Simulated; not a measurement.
# Br12Cd4Cl, a composed functional: a self-consistent calculation at fixed positions

Program: an electronic-structure code (development build), plane waves with its own PAW datasets. The cell is a crystal's, with a point defect. It was generated, and needn't be a real material.

## Input

Lengths are in Å, energies in eV and positions fractional. Keys for the starting density, mixing and convergence are left out.

```yaml
crystal:
  lattice:
    - [7.920711, -0.122346, 0.075516]
    - [-4.023201, 6.870973, 4.360648]
    - [0.086216, -0.214621, 9.122411]
  atoms:
    - { symbol: Br, position: [0.390365, 0.303929, 0.471441] }
    - { symbol: Br, position: [0.384369, 0.301244, 0.973171] }
    - { symbol: Br, position: [0.090197, 0.391436, 0.178392] }
    - { symbol: Br, position: [0.083814, 0.38372, 0.685204] }
    - { symbol: Br, position: [0.70554, 0.089167, 0.083771] }
    - { symbol: Br, position: [0.701905, 0.085741, 0.585007] }
    - { symbol: Br, position: [0.619358, 0.704527, 0.026035] }
    - { symbol: Br, position: [0.608888, 0.699016, 0.523475] }
    - { symbol: Br, position: [0.920375, 0.616063, 0.314949] }
    - { symbol: Br, position: [0.901058, 0.612013, 0.816024] }
    - { symbol: Br, position: [0.304794, 0.916469, 0.415086] }
    - { symbol: Br, position: [0.297402, 0.910384, 0.921718] }
    - { symbol: Cd, position: [0.339398, 0.666737, 0.294297] }
    - { symbol: Cd, position: [0.332335, 0.670434, 0.794889] }
    - { symbol: Cd, position: [0.676092, 0.335983, 0.216341] }
    - { symbol: Cd, position: [0.667236, 0.33416, 0.706215] }
    - { symbol: Cl, position: [0.995418, 0.968427, 0.262305] }
kpoints:
  mp_grid: { grid: [3, 3, 3], shift: [0.0, 0.0, 0.5] }
magnetization:
  spin_polarized: false
scf:
  occupations: { method: fermi_dirac }
  lower_state_search: "off"
hamiltonian:
  pseudopotentials: { kind: paw }
  xc: { exchange: { b88: 0.18, pbe: 0.82 }, correlation: pbe }
total_charge: 1
basis:
  ecutwfc: 420
```

## Result

- Free energy: -67542.2946 eV per cell, -3973.0762 eV per atom (its zero depends on the PAW datasets)
- Energy extrapolated to zero smearing: -67541.9121 eV per cell
- Valence electrons: 170
- k-points at the start of the run: 14
- Spin: not polarised

Electrons near each atom are the smooth valence density's integral over a sphere (radii in Å: Br 1.40, Cd 1.40, Cl 1.28). The spheres may overlap, only waves up to 11 Å⁻¹ are summed, and the values aren't ionic charges.

| Atom | Electrons |
|---|---|
| Br 1 | 5.89 |
| Br 2 | 5.84 |
| Br 3 | 5.88 |
| Br 4 | 5.87 |
| Br 5 | 5.86 |
| Br 6 | 5.88 |
| Br 7 | 5.87 |
| Br 8 | 5.86 |
| Br 9 | 5.87 |
| Br 10 | 5.87 |
| Br 11 | 5.86 |
| Br 12 | 5.88 |
| Cd 13 | 18.33 |
| Cd 14 | 18.32 |
| Cd 15 | 18.33 |
| Cd 16 | 18.33 |
| Cl 17 | 5.88 |

Long-wave Fourier components of the smooth valence density, as its integral over the cell times exp(-iG·r), in electrons:

| h k l | d, Å | Re | Im |
|---|---|---|---|
| 0 0 1 | 7.776 | -1.11 | -6.71 |
| 0 1 1 | 7.450 | 1.36 | -4.32 |
| 1 -1 0 | 6.960 | -35.4 | -0.23 |
| 0 1 0 | 6.909 | -35.3 | 1.71 |
| 1 0 0 | 6.782 | -34.5 | 1.31 |
| 1 0 1 | 6.030 | 1.61 | -6.67 |
| 1 -1 -1 | 5.925 | 0.13 | 6.35 |
| 1 -1 1 | 4.669 | -0.41 | -3.94 |
| 0 1 2 | 4.557 | -4.81 | -0.27 |
| 1 0 -1 | 4.515 | 0.49 | 4.01 |
| 1 -2 -1 | 4.480 | 2.22 | 5.56 |
| 1 1 1 | 4.427 | -1.25 | -5.44 |
| 0 1 -1 | 4.190 | -0.84 | 5.19 |
| 0 2 1 | 4.036 | 1.41 | -5.68 |

This state isn't known to be the ground state.
